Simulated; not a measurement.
# Ru6Zr6Si6, PBE: a self-consistent calculation at fixed positions

Program: an electronic-structure code (development build), plane waves with its own PAW datasets. The cell is a slab in vacuum. It was generated, and needn't be a real material.

## Input

Lengths are in Å, energies in eV and positions fractional. Keys for the starting density, mixing and convergence are left out.

```yaml
crystal:
  lattice:
    - [3.674754, 0.0, 0.0]
    - [0.015703, -6.673823, 0.0]
    - [0.0, 0.0, 20.18164]
  atoms:
    - { symbol: Ru, position: [0.9931, 0.675695, 0.25072] }
    - { symbol: Ru, position: [0.981018, 0.179523, 0.535438] }
    - { symbol: Ru, position: [0.998266, 0.808797, 0.036752] }
    - { symbol: Ru, position: [0.014555, 0.310517, 0.321277] }
    - { symbol: Ru, position: [0.984828, 0.189207, 0.105097] }
    - { symbol: Ru, position: [0.984439, 0.688577, 0.395996] }
    - { symbol: Zr, position: [0.517947, 0.853354, 0.155903] }
    - { symbol: Zr, position: [0.503425, 0.34746, 0.443884] }
    - { symbol: Zr, position: [0.507423, 0.47698, 0.036332] }
    - { symbol: Zr, position: [0.504239, 0.975902, 0.320686] }
    - { symbol: Zr, position: [0.480811, 0.342467, 0.20437] }
    - { symbol: Zr, position: [0.486101, 0.848532, 0.491401] }
    - { symbol: Si, position: [0.474059, 0.060711, 0.036156] }
    - { symbol: Si, position: [0.494003, 0.557029, 0.322826] }
    - { symbol: Si, position: [0.995883, 0.56059, 0.134188] }
    - { symbol: Si, position: [0.983921, 0.056112, 0.416154] }
    - { symbol: Si, position: [0.982812, 0.06165, 0.222959] }
    - { symbol: Si, position: [0.004399, 0.555583, 0.51468] }
kpoints:
  mp_grid: { grid: [5, 3, 1], shift: [0.0, 0.5, 0.0] }
magnetization:
  spin_polarized: false
scf:
  occupations: { method: fermi_dirac }
  lower_state_search: "off"
hamiltonian:
  pseudopotentials: { kind: paw }
  xc: pbe
basis:
  ecutwfc: 420
```

## Result

- Free energy: -64198.7644 eV per cell, -3566.5980 eV per atom (its zero depends on the PAW datasets)
- Energy extrapolated to zero smearing: -64198.5396 eV per cell
- Valence electrons: 192
- k-points at the start of the run: 8
- Spin: not polarised

Electrons near each atom are the smooth valence density's integral over a sphere (radii in Å: Ru 1.40, Zr 1.40, Si 1.40). The spheres may overlap, only waves up to 11 Å⁻¹ are summed, and the values aren't ionic charges.

| Atom | Electrons |
|---|---|
| Ru 1 | 15.35 |
| Ru 2 | 15.01 |
| Ru 3 | 15.12 |
| Ru 4 | 15.35 |
| Ru 5 | 15.34 |
| Ru 6 | 15.32 |
| Zr 7 | 10.18 |
| Zr 8 | 10.13 |
| Zr 9 | 9.97 |
| Zr 10 | 10.14 |
| Zr 11 | 10.19 |
| Zr 12 | 10.05 |
| Si 13 | 3.60 |
| Si 14 | 3.99 |
| Si 15 | 3.85 |
| Si 16 | 3.84 |
| Si 17 | 3.90 |
| Si 18 | 3.49 |

Long-wave Fourier components of the smooth valence density, as its integral over the cell times exp(-iG·r), in electrons:

| h k l | d, Å | Re | Im |
|---|---|---|---|
| 0 0 1 | 20.182 | -15.4 | -101 |
| 0 0 2 | 10.091 | 21.8 | -6.61 |
| 0 0 3 | 6.727 | -3.05 | -21.9 |
| 0 1 0 | 6.674 | 0.14 | -0.50 |
| 0 1 1 | 6.336 | 3.99 | 14.7 |
| 0 1 -1 | 6.336 | -3.06 | 2.64 |
| 0 1 2 | 5.566 | -0.03 | -11.8 |
| 0 1 -2 | 5.566 | 17.4 | 10.6 |
| 0 0 4 | 5.045 | 16.3 | -25.2 |
| 0 1 3 | 4.738 | -3.47 | 9.93 |
| 0 1 -3 | 4.738 | -14.7 | 11.9 |
| 0 0 5 | 4.036 | -10.4 | -7.34 |
| 0 1 4 | 4.025 | -17.1 | -0.11 |
| 0 1 -4 | 4.025 | 8.99 | 18.5 |

This state isn't known to be the ground state.
